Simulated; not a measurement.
# Bi2Ba2S8B2, PBE: a self-consistent calculation at fixed positions

Program: an electronic-structure code (development build), plane waves with its own PAW datasets. The cell matches entry 4316058 of the Crystallography Open Database, at 0.987 times its volume per atom.

## Input

Lengths are in Å, energies in eV and positions fractional. Keys for the starting density, mixing and convergence are left out.

```yaml
crystal:
  lattice:
    - [0.0, 6.217883, 0.0]
    - [7.461121, -3.108941, 0.0]
    - [1.513718, 0.0, -7.371621]
  atoms:
    - { symbol: Bi, position: [0.4535, 0.907, 0.2573] }
    - { symbol: Bi, position: [0.5465, 0.093, 0.7427] }
    - { symbol: Ba, position: [0.81908, 0.63816, 0.69226] }
    - { symbol: Ba, position: [0.18092, 0.36184, 0.30774] }
    - { symbol: S, position: [0.3411, 0.6822, 0.5497] }
    - { symbol: S, position: [0.6589, 0.3178, 0.4503] }
    - { symbol: S, position: [0.9657, 0.9314, 0.3195] }
    - { symbol: S, position: [0.0343, 0.0686, 0.6805] }
    - { symbol: S, position: [0.61098, 0.71916, 0.0688] }
    - { symbol: S, position: [0.89182, 0.28084, 0.9312] }
    - { symbol: S, position: [0.38902, 0.28084, 0.9312] }
    - { symbol: S, position: [0.10818, 0.71916, 0.0688] }
    - { symbol: B, position: [0.8969, 0.7938, 0.1556] }
    - { symbol: B, position: [0.1031, 0.2062, 0.8444] }
kpoints:
  mp_grid: { grid: [3, 3, 3], shift: [0.0, 0.0, 0.5] }
magnetization:
  spin_polarized: false
scf:
  occupations: { method: fermi_dirac }
  lower_state_search: "off"
hamiltonian:
  pseudopotentials: { kind: paw }
  xc: pbe
basis:
  ecutwfc: 420
```

## Result

- Free energy: -44233.6779 eV per cell, -3159.5484 eV per atom (its zero depends on the PAW datasets)
- Energy extrapolated to zero smearing: -44233.6778 eV per cell
- Valence electrons: 104
- k-points at the start of the run: 10
- Spin: not polarised

Electrons near each atom are the smooth valence density's integral over a sphere (radii in Å: Bi 1.40, Ba 1.40, S 1.32, B 1.15). The spheres may overlap, only waves up to 11 Å⁻¹ are summed, and the values aren't ionic charges.

| Atom | Electrons |
|---|---|
| Bi 1 | 12.71 |
| Bi 2 | 12.71 |
| Ba 3 | 7.33 |
| Ba 4 | 7.33 |
| S 5 | 5.30 |
| S 6 | 5.30 |
| S 7 | 5.56 |
| S 8 | 5.56 |
| S 9 | 5.51 |
| S 10 | 5.51 |
| S 11 | 5.51 |
| S 12 | 5.51 |
| B 13 | 3.43 |
| B 14 | 3.43 |

Long-wave Fourier components of the smooth valence density, as the integral over the cell of the density times exp(-iG·r), in electrons:

| h k l | d, Å | Re | Im |
|---|---|---|---|
| 0 0 1 | 7.372 | 0.50 | 0.00 |
| 0 1 0 | 7.309 | 14.0 | 0.00 |
| 0 1 1 | 5.807 | 15.8 | 0.00 |
| 1 0 0 | 5.722 | -9.24 | 0.00 |
| 1 -1 0 | 5.722 | -9.24 | 0.00 |
| 0 1 -1 | 4.736 | -15.1 | 0.00 |
| 1 0 1 | 4.703 | -8.50 | 0.00 |
| 1 -1 -1 | 4.703 | -8.50 | 0.00 |
| 1 0 -1 | 4.357 | 11.9 | 0.00 |
| 1 -1 1 | 4.357 | 11.9 | 0.00 |
| 1 1 0 | 3.835 | -10.1 | 0.00 |
| 1 -2 0 | 3.835 | -10.1 | 0.00 |
| 0 0 2 | 3.686 | -16.7 | 0.00 |
| 0 2 0 | 3.654 | -10.0 | 0.00 |

This state isn't known to be the ground state.
